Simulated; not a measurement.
# Y2P2O8, a composed functional: a self-consistent calculation at fixed positions

Program: an electronic-structure code (development build), plane waves with its own PAW datasets. The cell is strained, with displaced atoms. It was generated, and needn't be a real material.

## Input

Lengths are in Å, energies in eV and positions fractional. Keys for the starting density, mixing and convergence are left out.

```yaml
crystal:
  lattice:
    - [-3.496686, 3.622269, 3.07662]
    - [3.496877, -3.573558, 3.021134]
    - [3.50859, 3.585462, -3.020916]
  atoms:
    - { symbol: "Y", position: [0.882067, 0.122556, 0.751293] }
    - { symbol: "Y", position: [0.130478, 0.885554, 0.252934] }
    - { symbol: P, position: [0.62886, 0.372104, 0.243741] }
    - { symbol: P, position: [0.359297, 0.609874, 0.735971] }
    - { symbol: O, position: [0.639666, 0.223211, 0.424812] }
    - { symbol: O, position: [0.209337, 0.276696, 0.571569] }
    - { symbol: O, position: [0.272392, 0.197403, 0.066173] }
    - { symbol: O, position: [0.199523, 0.625994, 0.905216] }
    - { symbol: O, position: [0.373151, 0.789207, 0.567002] }
    - { symbol: O, position: [0.787893, 0.378877, 0.078441] }
    - { symbol: O, position: [0.708889, 0.784561, 0.926001] }
    - { symbol: O, position: [0.77875, 0.709386, 0.436669] }
kpoints:
  mp_grid: { grid: [4, 4, 4], shift: [0.0, 0.5, 0.0] }
magnetization:
  spin_polarized: false
scf:
  occupations: { method: cold, width: 0.0614 }
  lower_state_search: "off"
hamiltonian:
  pseudopotentials: { kind: paw }
  xc: { exchange: { pbe: 0.53, b88: 0.47 }, correlation: lda }
basis:
  ecutwfc: 420
```

## Result

- Free energy: -13965.9444 eV per cell, -1163.8287 eV per atom (its zero depends on the PAW datasets)
- Energy extrapolated to zero smearing: -13965.9444 eV per cell
- Valence electrons: 80
- k-points at the start of the run: 32
- Spin: not polarised

Electrons near each atom are the smooth valence density's integral over a sphere (radii in Å: Y 1.40, P 1.39, O 0.95). The spheres may overlap, only waves up to 11 Å⁻¹ are summed, and the values aren't ionic charges.

| Atom | Electrons |
|---|---|
| Y 1 | 8.83 |
| Y 2 | 8.81 |
| P 3 | 8.85 |
| P 4 | 8.63 |
| O 5 | 5.91 |
| O 6 | 5.95 |
| O 7 | 5.82 |
| O 8 | 5.95 |
| O 9 | 5.86 |
| O 10 | 5.98 |
| O 11 | 5.81 |
| O 12 | 5.89 |

Long-wave Fourier components of the smooth valence density, as its integral over the cell times exp(-iG·r), in electrons:

| h k l | d, Å | Re | Im |
|---|---|---|---|
| 0 0 1 | 5.032 | -0.83 | 0.74 |
| 1 -1 0 | 5.015 | 1.37 | -0.57 |
| 1 0 0 | 4.691 | 2.75 | -0.14 |
| 0 1 -1 | 4.619 | -1.46 | 0.17 |
| 0 1 0 | 4.599 | 1.97 | -0.35 |
| 1 0 -1 | 4.599 | 2.59 | -0.70 |
| 1 -1 1 | 3.603 | -24.8 | -0.26 |
| 1 -1 -1 | 3.503 | 24.5 | -0.94 |
| 1 1 -1 | 3.049 | 0.79 | 0.79 |
| 1 0 1 | 2.856 | 6.13 | 0.64 |
| 2 -1 0 | 2.850 | 5.66 | 0.06 |
| 0 1 -2 | 2.823 | 4.79 | 0.63 |
| 1 -2 1 | 2.817 | 4.24 | -0.08 |
| 0 1 1 | 2.810 | -5.12 | -0.73 |

This state isn't known to be the ground state.
